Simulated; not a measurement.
# CCl4, PBE: a self-consistent calculation at fixed positions

Program: an electronic-structure code (development build), plane waves with its own PAW datasets. The system is an isolated atom, molecule or cluster in a periodic box.

## Input

Lengths are in Å, energies in eV and positions fractional. Keys for the starting density, mixing and convergence are left out.

```yaml
crystal:
  lattice:
    - [14.641149, 0.0, 0.0]
    - [0.0, 14.50889, 0.0]
    - [0.0, 0.0, 14.544147]
  atoms:
    - { symbol: C, position: [0.506041832, 0.522467905, 0.515063806] }
    - { symbol: Cl, position: [0.475473956, 0.578533249, 0.410663543] }
    - { symbol: Cl, position: [0.548486957, 0.411661462, 0.489764553] }
    - { symbol: Cl, position: [0.592057232, 0.588338538, 0.571673108] }
    - { symbol: Cl, position: [0.407942768, 0.513722429, 0.589336457] }
kpoints:
  mp_grid: { grid: [1, 1, 1], shift: [0.0, 0.0, 0.0] }
magnetization:
  spin_polarized: false
scf:
  occupations: { method: fermi_dirac }
  lower_state_search: "off"
hamiltonian:
  pseudopotentials: { kind: paw }
  xc: pbe
basis:
  ecutwfc: 420
```

## Result

- Free energy: -4569.5960 eV per cell, -913.9192 eV per atom (its zero depends on the PAW datasets)
- Energy extrapolated to zero smearing: -4569.5960 eV per cell
- Valence electrons: 32
- k-points at the start of the run: 1
- Spin: not polarised

Electrons near each atom are the smooth valence density's integral over a sphere (radii in Å: C 1.06, Cl 1.28). The spheres may overlap, only waves up to 11 Å⁻¹ are summed, and the values aren't ionic charges.

| Atom | Electrons |
|---|---|
| C 1 | 4.13 |
| Cl 2 | 6.32 |
| Cl 3 | 6.34 |
| Cl 4 | 6.32 |
| Cl 5 | 6.29 |

Long-wave Fourier components of the smooth valence density, as its integral over the cell times exp(-iG·r), in electrons:

| h k l | d, Å | Re | Im |
|---|---|---|---|
| 1 0 0 | 14.641 | -28.4 | 1.13 |
| 0 0 1 | 14.544 | -28.2 | 2.88 |
| 0 1 0 | 14.509 | -28.1 | 4.34 |
| 1 0 1 | 10.318 | 25.0 | -3.27 |
| 1 0 -1 | 10.318 | 25.2 | 0.42 |
| 1 1 0 | 10.306 | 24.8 | -4.10 |
| 1 -1 0 | 10.306 | 25.0 | 3.26 |
| 0 1 1 | 10.272 | 24.3 | -6.14 |
| 0 1 -1 | 10.272 | 25.2 | -0.50 |
| 1 1 1 | 8.409 | -22.0 | 4.48 |
| 1 1 -1 | 8.409 | -22.0 | 2.58 |
| 1 -1 1 | 8.409 | -22.4 | 0.77 |
| 1 -1 -1 | 8.409 | -21.7 | -4.82 |
| 2 0 0 | 7.321 | 19.5 | -1.91 |

This state isn't known to be the ground state.
